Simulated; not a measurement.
# Mo14, r2SCAN: a self-consistent calculation at fixed positions

Program: an electronic-structure code (development build), plane waves with its own PAW datasets. The cell is a slab in vacuum. It was generated, and needn't be a real material.

## Input

Lengths are in Å, energies in eV and positions fractional. Keys for the starting density, mixing and convergence are left out.

```yaml
crystal:
  lattice:
    - [2.894739, 0.0, 0.0]
    - [1.438576, -2.512639, 0.0]
    - [0.0, 0.0, 48.11346356]
  atoms:
    - { symbol: Mo, position: [0.259947, 0.135621, 0.17666573] }
    - { symbol: Mo, position: [0.500311, 0.491289, 0.23145405] }
    - { symbol: Mo, position: [0.893563, 0.838997, 0.27591985] }
    - { symbol: Mo, position: [0.29409, 0.043286, 0.32895182] }
    - { symbol: Mo, position: [0.464313, 0.57264, 0.38055391] }
    - { symbol: Mo, position: [0.866013, 0.961843, 0.42829847] }
    - { symbol: Mo, position: [0.225716, 0.210131, 0.47743887] }
    - { symbol: Mo, position: [0.534144, 0.719588, 0.52473911] }
    - { symbol: Mo, position: [0.831503, 0.10614, 0.58280707] }
    - { symbol: Mo, position: [0.959463, 0.51503, 0.62581332] }
    - { symbol: Mo, position: [0.526438, 0.779228, 0.67879902] }
    - { symbol: Mo, position: [0.924506, 0.097331, 0.72694601] }
    - { symbol: Mo, position: [0.002704, 0.487262, 0.7741092] }
    - { symbol: Mo, position: [0.579474, 0.730873, 0.82333427] }
kpoints:
  mp_grid: { grid: [7, 7, 1], shift: [0.5, 0.5, 0.0] }
magnetization:
  spin_polarized: false
scf:
  occupations: { method: fermi_dirac, width: 0.0197 }
  lower_state_search: "off"
hamiltonian:
  pseudopotentials: { kind: paw }
  xc: r2scan
efield:
  axis: 3
  dipole_correction: true
basis:
  ecutwfc: 500
```

## Result

- Free energy: -69535.6497 eV per cell, -4966.8321 eV per atom (its zero depends on the PAW datasets)
- Energy extrapolated to zero smearing: -69535.6380 eV per cell
- Valence electrons: 196
- k-points at the start of the run: 25
- Spin: not polarised

Electrons near each atom are the smooth valence density's integral over a sphere (radii in Å: Mo 1.40). The spheres may overlap, only waves up to 11 Å⁻¹ are summed, and the values aren't ionic charges.

| Atom | Electrons |
|---|---|
| Mo 1 | 12.36 |
| Mo 2 | 12.67 |
| Mo 3 | 12.70 |
| Mo 4 | 12.50 |
| Mo 5 | 12.62 |
| Mo 6 | 12.67 |
| Mo 7 | 12.69 |
| Mo 8 | 12.56 |
| Mo 9 | 12.72 |
| Mo 10 | 12.79 |
| Mo 11 | 12.59 |
| Mo 12 | 12.73 |
| Mo 13 | 12.72 |
| Mo 14 | 12.51 |

Long-wave Fourier components of the smooth valence density, as its integral over the cell times exp(-iG·r), in electrons:

| h k l | d, Å | Re | Im |
|---|---|---|---|
| 0 0 1 | 48.114 | -73.2 | 1.73 |
| 0 0 2 | 24.057 | -43.2 | 0.71 |
| 0 0 3 | 16.038 | -7.76 | -2.01 |
| 0 0 4 | 12.028 | 15.3 | 1.30 |
| 0 0 5 | 9.623 | 19.1 | -3.14 |
| 0 0 6 | 8.019 | 4.15 | 3.94 |
| 0 0 7 | 6.873 | -4.63 | -1.26 |
| 0 0 8 | 6.014 | -4.65 | 2.16 |
| 0 0 9 | 5.346 | -16.4 | -4.79 |
| 0 0 10 | 4.811 | 4.65 | -0.89 |
| 0 0 11 | 4.374 | 3.73 | 8.67 |
| 0 0 12 | 4.010 | 16.8 | -6.16 |
| 0 0 13 | 3.701 | 2.85 | 0.61 |
| 0 0 14 | 3.437 | -17.0 | -2.29 |

This state isn't known to be the ground state.
